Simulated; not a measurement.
# Tb2In2Ag4, r2SCAN: a self-consistent calculation at fixed positions

Program: an electronic-structure code (development build), plane waves with its own PAW datasets. The cell is a slab in vacuum. It was generated, and needn't be a real material.

## Input

Lengths are in Å, energies in eV and positions fractional. Keys for the starting density, mixing and convergence are left out.

```yaml
crystal:
  lattice:
    - [4.88396, 0.0, 0.0]
    - [-2.351722, -4.029951, 0.0]
    - [0.0, 0.0, 24.14861809]
  atoms:
    - { symbol: Tb, position: [0.322723, 0.743863, 0.43931367] }
    - { symbol: Tb, position: [0.963153, 0.027207, 0.60925515] }
    - { symbol: In, position: [0.002348, 0.014761, 0.35198702] }
    - { symbol: In, position: [0.608662, 0.395779, 0.52281221] }
    - { symbol: Ag, position: [0.582841, 0.353155, 0.38512005] }
    - { symbol: Ag, position: [0.277504, 0.72923, 0.56029585] }
    - { symbol: Ag, position: [0.994818, 0.062946, 0.50177455] }
    - { symbol: Ag, position: [0.54824, 0.30003, 0.64801299] }
kpoints:
  mp_grid: { grid: [4, 5, 1], shift: [0.5, 0.0, 0.0] }
magnetization:
  spin_polarized: false
scf:
  occupations: { method: fermi_dirac }
hamiltonian:
  pseudopotentials: { kind: paw }
  xc: r2scan
efield:
  axis: 3
  dipole_correction: true
basis:
  ecutwfc: 500
```

## Result

- Free energy: -61540.7989 eV per cell, -7692.5999 eV per atom (its zero depends on the PAW datasets)
- Energy extrapolated to zero smearing: -61540.6004 eV per cell
- Valence electrons: 140
- k-points at the start of the run: 10
- Spin: not polarised

Electrons near each atom are the smooth valence density's integral over a sphere (radii in Å: Tb 1.40, In 1.40, Ag 1.40). The spheres may overlap, only waves up to 11 Å⁻¹ are summed, and the values aren't ionic charges.

| Atom | Electrons |
|---|---|
| Tb 1 | 16.82 |
| Tb 2 | 16.94 |
| In 3 | 11.41 |
| In 4 | 11.61 |
| Ag 5 | 18.19 |
| Ag 6 | 18.25 |
| Ag 7 | 18.32 |
| Ag 8 | 18.11 |

Long-wave Fourier components of the smooth valence density, as its integral over the cell times exp(-iG·r), in electrons:

| h k l | d, Å | Re | Im |
|---|---|---|---|
| 0 0 1 | 24.149 | -114 | 6.28 |
| 0 0 2 | 12.074 | 54.2 | -9.33 |
| 0 0 3 | 8.050 | 2.68 | 8.56 |
| 0 0 4 | 6.037 | -27.1 | -6.35 |
| 0 0 5 | 4.830 | 16.9 | 5.70 |
| 1 0 0 | 4.218 | -5.71 | -6.08 |
| 1 0 1 | 4.155 | 1.87 | 7.18 |
| 1 0 -1 | 4.155 | 3.49 | 9.78 |
| 1 -1 0 | 4.135 | 13.5 | -15.7 |
| 1 -1 1 | 4.076 | -6.79 | 7.28 |
| 1 -1 -1 | 4.076 | -9.49 | 8.78 |
| 0 1 0 | 4.030 | 13.2 | -12.0 |
| 0 0 6 | 4.025 | 7.27 | -7.62 |
| 1 0 2 | 3.982 | 4.50 | -17.4 |

This state isn't known to be the ground state.
